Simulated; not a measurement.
# Ir2Be2, PBE +U: a self-consistent calculation at fixed positions

Program: an electronic-structure code (development build), plane waves with its own PAW datasets. The cell is a known structure type with other elements put in, then strained and with its atoms displaced. It was generated, and needn't be a real material.

## Input

Lengths are in Å, energies in eV and positions fractional. Keys for the starting density, mixing and convergence are left out.

```yaml
crystal:
  lattice:
    - [3.63459, 0.031488, -0.111185]
    - [0.031488, 3.786606, -0.049892]
    - [-0.106496, -0.047788, 3.37949]
  atoms:
    - { symbol: Ir, position: [0.491553, 0.499288, 0.981008] }
    - { symbol: Ir, position: [0.992033, 0.009825, 0.990678] }
    - { symbol: Be, position: [0.010854, 0.479038, 0.523272] }
    - { symbol: Be, position: [0.466119, 0.000407, 0.49665] }
kpoints:
  mp_grid: { grid: [5, 5, 5], shift: [0.5, 0.5, 0.5] }
magnetization:
  spin_polarized: false
scf:
  occupations: { method: gaussian, width: 0.0536 }
  lower_state_search: "off"
hamiltonian:
  pseudopotentials: { kind: paw }
  xc: pbe
  hubbard:
    projectors: all-electron-ortho-atomic
    sites: [{ species: Ir, l: d, u_eff: 3.35 }]
basis:
  ecutwfc: 420
```

## Result

- Free energy: -24052.5110 eV per cell, -6013.1277 eV per atom (its zero depends on the PAW datasets)
- Energy extrapolated to zero smearing: -24052.5087 eV per cell
- Valence electrons: 38
- k-points at the start of the run: 63
- Spin: not polarised

Electrons near each atom are the smooth valence density's integral over a sphere (radii in Å: Ir 1.40, Be 1.31). The spheres may overlap, only waves up to 11 Å⁻¹ are summed, and the values aren't ionic charges.

| Atom | Electrons |
|---|---|
| Ir 1 | 16.31 |
| Ir 2 | 16.31 |
| Be 3 | 2.30 |
| Be 4 | 2.24 |

Eigenvalues of the Hubbard occupation matrices (for one spin):

- Ir 1 5d: 0.77 0.81 0.86 0.90 0.90
- Ir 2 5d: 0.77 0.81 0.86 0.90 0.90

Long-wave Fourier components of the smooth valence density, as its integral over the cell times exp(-iG·r), in electrons:

| h k l | d, Å | Re | Im |
|---|---|---|---|
| 0 1 0 | 3.785 | -0.02 | -0.94 |
| 1 0 0 | 3.629 | 0.03 | -0.31 |
| 0 0 1 | 3.374 | 20.6 | 2.11 |
| 1 1 0 | 2.640 | 16.6 | 0.28 |
| 1 -1 0 | 2.599 | 16.3 | 1.38 |
| 0 1 -1 | 2.552 | -0.02 | 0.09 |
| 1 0 -1 | 2.551 | 0.01 | 0.53 |
| 0 1 1 | 2.486 | 0.07 | -1.06 |
| 1 0 1 | 2.398 | 0.07 | -0.36 |
| 1 1 -1 | 2.146 | 13.1 | -0.79 |
| 1 -1 -1 | 2.085 | 12.4 | -0.09 |
| 1 -1 1 | 2.034 | 11.6 | 1.95 |
| 1 1 1 | 2.018 | 11.5 | 1.28 |
| 0 2 0 | 1.893 | 10.2 | -0.58 |

This state isn't known to be the ground state.
